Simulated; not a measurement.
# Nd2Fe2La6, a composed functional: a self-consistent calculation at fixed positions

Program: an electronic-structure code (development build), plane waves with its own PAW datasets. The cell is a known structure type with other elements put in, at an estimated volume. It was generated, and needn't be a real material.

## Input

Lengths are in Å, energies in eV and positions fractional. Keys for the starting density, mixing and convergence are left out.

```yaml
crystal:
  lattice:
    - [4.186524, 0.0, 0.0]
    - [2.093262, -6.479738, 0.0]
    - [0.0, 0.0, -9.67759]
  atoms:
    - { symbol: Nd, position: [0.75579, 0.48842, 0.75] }
    - { symbol: Nd, position: [0.24421, 0.51158, 0.25] }
    - { symbol: Fe, position: [0.0, 0.0, 0.0] }
    - { symbol: Fe, position: [0.0, 0.0, 0.5] }
    - { symbol: La, position: [0.35775, 0.2845, 0.94392] }
    - { symbol: La, position: [0.64225, 0.7155, 0.44392] }
    - { symbol: La, position: [0.64225, 0.7155, 0.05608] }
    - { symbol: La, position: [0.35775, 0.2845, 0.55608] }
    - { symbol: La, position: [0.08329, 0.83342, 0.75] }
    - { symbol: La, position: [0.91671, 0.16658, 0.25] }
kpoints:
  mp_grid: { grid: [5, 3, 2], shift: [0.0, 0.5, 0.5] }
magnetization:
  spin_polarized: false
scf:
  occupations: { method: fermi_dirac }
hamiltonian:
  pseudopotentials: { kind: paw }
  xc: { exchange: r2scan, correlation: pbesol }
basis:
  ecutwfc: 500
```

## Result

- Free energy: -61329.2060 eV per cell, -6132.9206 eV per atom (its zero depends on the PAW datasets)
- Energy extrapolated to zero smearing: -61328.7860 eV per cell
- Valence electrons: 126
- k-points at the start of the run: 15 (the crystal's symmetry wasn't imposed)
- Spin: not polarised

Electrons near each atom are the smooth valence density's integral over a sphere (radii in Å: Nd 1.40, Fe 1.40, La 1.40). The spheres may overlap, only waves up to 11 Å⁻¹ are summed, and the values aren't ionic charges.

| Atom | Electrons |
|---|---|
| Nd 1 | 11.97 |
| Nd 2 | 11.97 |
| Fe 3 | 15.86 |
| Fe 4 | 15.86 |
| La 5 | 8.46 |
| La 6 | 8.46 |
| La 7 | 8.46 |
| La 8 | 8.46 |
| La 9 | 8.51 |
| La 10 | 8.51 |

Long-wave Fourier components of the smooth valence density, as its integral over the cell times exp(-iG·r), in electrons:

| h k l | d, Å | Re | Im |
|---|---|---|---|
| 0 1 0 | 6.480 | 7.74 | 0.00 |
| 0 1 1 | 5.384 | -1.39 | 0.00 |
| 0 1 -1 | 5.384 | 1.39 | 0.00 |
| 0 0 2 | 4.839 | 15.4 | 0.00 |
| 1 0 0 | 3.984 | 22.6 | 0.00 |
| 1 1 0 | 3.984 | 22.6 | 0.00 |
| 0 1 2 | 3.877 | 33.9 | 0.00 |
| 0 1 -2 | 3.877 | 33.9 | 0.00 |
| 1 0 1 | 3.684 | -5.03 | 0.00 |
| 1 0 -1 | 3.684 | 5.03 | 0.00 |
| 1 1 1 | 3.684 | 5.04 | 0.00 |
| 1 1 -1 | 3.684 | -5.04 | 0.00 |
| 0 2 0 | 3.240 | 17.4 | 0.00 |
| 1 0 2 | 3.076 | 7.78 | -0.01 |

This state isn't known to be the ground state.
